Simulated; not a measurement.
# BaTiO3, a composed functional: a self-consistent calculation at fixed positions

Program: an electronic-structure code (development build), plane waves with its own PAW datasets. The cell matches entry 1559964 of the Crystallography Open Database, at 1.024 times its volume per atom.

## Input

Lengths are in Å, energies in eV and positions fractional. Keys for the starting density, mixing and convergence are left out.

```yaml
crystal:
  lattice:
    - [4.02151398, 0.0, 0.0]
    - [0.0, 4.02151398, 0.0]
    - [0.0, 0.0, 4.05431712]
  atoms:
    - { symbol: Ba, position: [0.0, 0.0, 0.0] }
    - { symbol: Ti, position: [0.5, 0.5, 0.522] }
    - { symbol: O, position: [0.5, 0.5, 0.979] }
    - { symbol: O, position: [0.5, 0.0, 0.488] }
    - { symbol: O, position: [0.0, 0.5, 0.488] }
kpoints:
  mp_grid: { grid: [5, 5, 5], shift: [0.5, 0.5, 0.0] }
magnetization:
  spin_polarized: false
scf:
  occupations: { method: cold, width: 0.0119 }
  lower_state_search: "off"
hamiltonian:
  pseudopotentials: { kind: paw }
  xc: { exchange: { slater: 0.62, pbe: 0.38 }, correlation: vwn5 }
basis:
  ecutwfc: 420
```

## Result

- Free energy: -10044.4540 eV per cell, -2008.8908 eV per atom (its zero depends on the PAW datasets)
- Energy extrapolated to zero smearing: -10044.4540 eV per cell
- Valence electrons: 40
- k-points at the start of the run: 18
- Spin: not polarised

Electrons near each atom are the smooth valence density's integral over a sphere (radii in Å: Ba 1.40, Ti 1.40, O 0.95). The spheres may overlap, only waves up to 11 Å⁻¹ are summed, and the values aren't ionic charges.

| Atom | Electrons |
|---|---|
| Ba 1 | 7.44 |
| Ti 2 | 11.72 |
| O 3 | 5.70 |
| O 4 | 5.69 |
| O 5 | 5.69 |

Long-wave Fourier components of the smooth valence density, as its integral over the cell times exp(-iG·r), in electrons:

| h k l | d, Å | Re | Im |
|---|---|---|---|
| 0 0 1 | 4.054 | -8.50 | 1.12 |
| 0 1 0 | 4.021 | -8.52 | 0.00 |
| 1 0 0 | 4.021 | -8.52 | 0.00 |
| 0 1 1 | 2.855 | 5.61 | -1.56 |
| 0 1 -1 | 2.855 | 5.61 | 1.56 |
| 1 0 1 | 2.855 | 5.61 | -1.56 |
| 1 0 -1 | 2.855 | 5.61 | 1.56 |
| 1 1 0 | 2.844 | 5.59 | 0.00 |
| 1 -1 0 | 2.844 | 5.59 | 0.00 |
| 1 1 1 | 2.328 | 7.12 | 1.85 |
| 1 1 -1 | 2.328 | 7.12 | -1.85 |
| 1 -1 1 | 2.328 | 7.12 | 1.85 |
| 1 -1 -1 | 2.328 | 7.12 | -1.85 |
| 0 0 2 | 2.027 | 14.8 | 0.44 |

This state isn't known to be the ground state.
